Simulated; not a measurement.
# Lu8H15, a composed functional: a self-consistent calculation at fixed positions

Program: an electronic-structure code (development build), plane waves with its own PAW datasets. The cell is a crystal's, with a point defect. It was generated, and needn't be a real material.

## Input

Lengths are in Å, energies in eV and positions fractional. Keys for the starting density, mixing and convergence are left out.

```yaml
crystal:
  lattice:
    - [-2.318551, 4.949285, 2.589482]
    - [4.711276, 0.135876, 4.981387]
    - [2.564485, 5.059343, -2.563664]
  atoms:
    - { symbol: Lu, position: [0.991091, 0.995017, 0.997978] }
    - { symbol: Lu, position: [0.995801, 0.503182, 0.992814] }
    - { symbol: Lu, position: [0.508204, 0.497847, 0.501556] }
    - { symbol: Lu, position: [0.490224, 0.746732, 0.01129] }
    - { symbol: Lu, position: [0.498556, 0.990083, 0.488903] }
    - { symbol: Lu, position: [0.499506, 0.253746, 0.003243] }
    - { symbol: Lu, position: [0.991769, 0.254228, 0.502047] }
    - { symbol: Lu, position: [0.009367, 0.738644, 0.494514] }
    - { symbol: H, position: [0.120405, 0.26691, 0.110789] }
    - { symbol: H, position: [0.111911, 0.766506, 0.120482] }
    - { symbol: H, position: [0.610139, 0.738546, 0.633155] }
    - { symbol: H, position: [0.635297, 0.247626, 0.613299] }
    - { symbol: H, position: [0.634544, 0.509789, 0.100073] }
    - { symbol: H, position: [0.128275, 0.510718, 0.633055] }
    - { symbol: H, position: [0.126182, 0.006754, 0.615528] }
    - { symbol: H, position: [0.369657, 0.735995, 0.380137] }
    - { symbol: H, position: [0.369003, 0.247606, 0.378776] }
    - { symbol: H, position: [0.878372, 0.006402, 0.364] }
    - { symbol: H, position: [0.884042, 0.264025, 0.87728] }
    - { symbol: H, position: [0.879194, 0.492504, 0.377682] }
    - { symbol: H, position: [0.882841, 0.742086, 0.869864] }
    - { symbol: H, position: [0.356492, 0.503844, 0.872819] }
    - { symbol: H, position: [0.397731, 0.989862, 0.864246] }
kpoints:
  mp_grid: { grid: [3, 3, 3], shift: [0.5, 0.5, 0.5] }
magnetization:
  spin_polarized: false
scf:
  occupations: { method: fermi_dirac }
  lower_state_search: "off"
hamiltonian:
  pseudopotentials: { kind: paw }
  xc: { exchange: b88, correlation: lda }
basis:
  ecutwfc: 420
```

## Result

- Free energy: -119060.5419 eV per cell, -5176.5453 eV per atom (its zero depends on the PAW datasets)
- Energy extrapolated to zero smearing: -119060.4354 eV per cell
- Valence electrons: 215
- k-points at the start of the run: 14
- Spin: not polarised

Electrons near each atom are the smooth valence density's integral over a sphere (radii in Å: Lu 1.40, H 0.66). The spheres may overlap, only waves up to 11 Å⁻¹ are summed, and the values aren't ionic charges.

| Atom | Electrons |
|---|---|
| Lu 1 | 22.99 |
| Lu 2 | 23.11 |
| Lu 3 | 23.04 |
| Lu 4 | 23.03 |
| Lu 5 | 22.98 |
| Lu 6 | 22.94 |
| Lu 7 | 23.04 |
| Lu 8 | 23.01 |
| H 9 | 0.75 |
| H 10 | 0.77 |
| H 11 | 0.75 |
| H 12 | 0.76 |
| H 13 | 0.78 |
| H 14 | 0.77 |
| H 15 | 0.75 |
| H 16 | 0.77 |
| H 17 | 0.75 |
| H 18 | 0.74 |
| H 19 | 0.76 |
| H 20 | 0.77 |
| H 21 | 0.76 |
| H 22 | 0.75 |
| H 23 | 0.74 |

Long-wave Fourier components of the smooth valence density, as its integral over the cell times exp(-iG·r), in electrons:

| h k l | d, Å | Re | Im |
|---|---|---|---|
| 0 1 0 | 6.842 | -4.47 | 2.34 |
| 0 0 1 | 5.873 | -0.52 | -1.72 |
| 1 0 0 | 5.694 | 0.80 | 0.52 |
| 1 0 1 | 4.999 | 0.12 | 2.82 |
| 1 1 0 | 4.530 | 2.82 | -1.25 |
| 0 1 -1 | 4.506 | -1.41 | 2.21 |
| 0 1 1 | 4.408 | 2.38 | -1.72 |
| 1 -1 0 | 4.238 | -4.31 | -0.83 |
| 1 1 1 | 4.116 | 1.26 | 3.84 |
| 1 -1 1 | 3.961 | 3.99 | -0.23 |
| 1 0 -1 | 3.543 | 1.00 | -3.47 |
| 0 2 0 | 3.421 | -0.57 | 1.58 |
| 1 1 -1 | 3.220 | 1.73 | 2.90 |
| 1 -1 -1 | 3.077 | 3.93 | -0.90 |

This state isn't known to be the ground state.
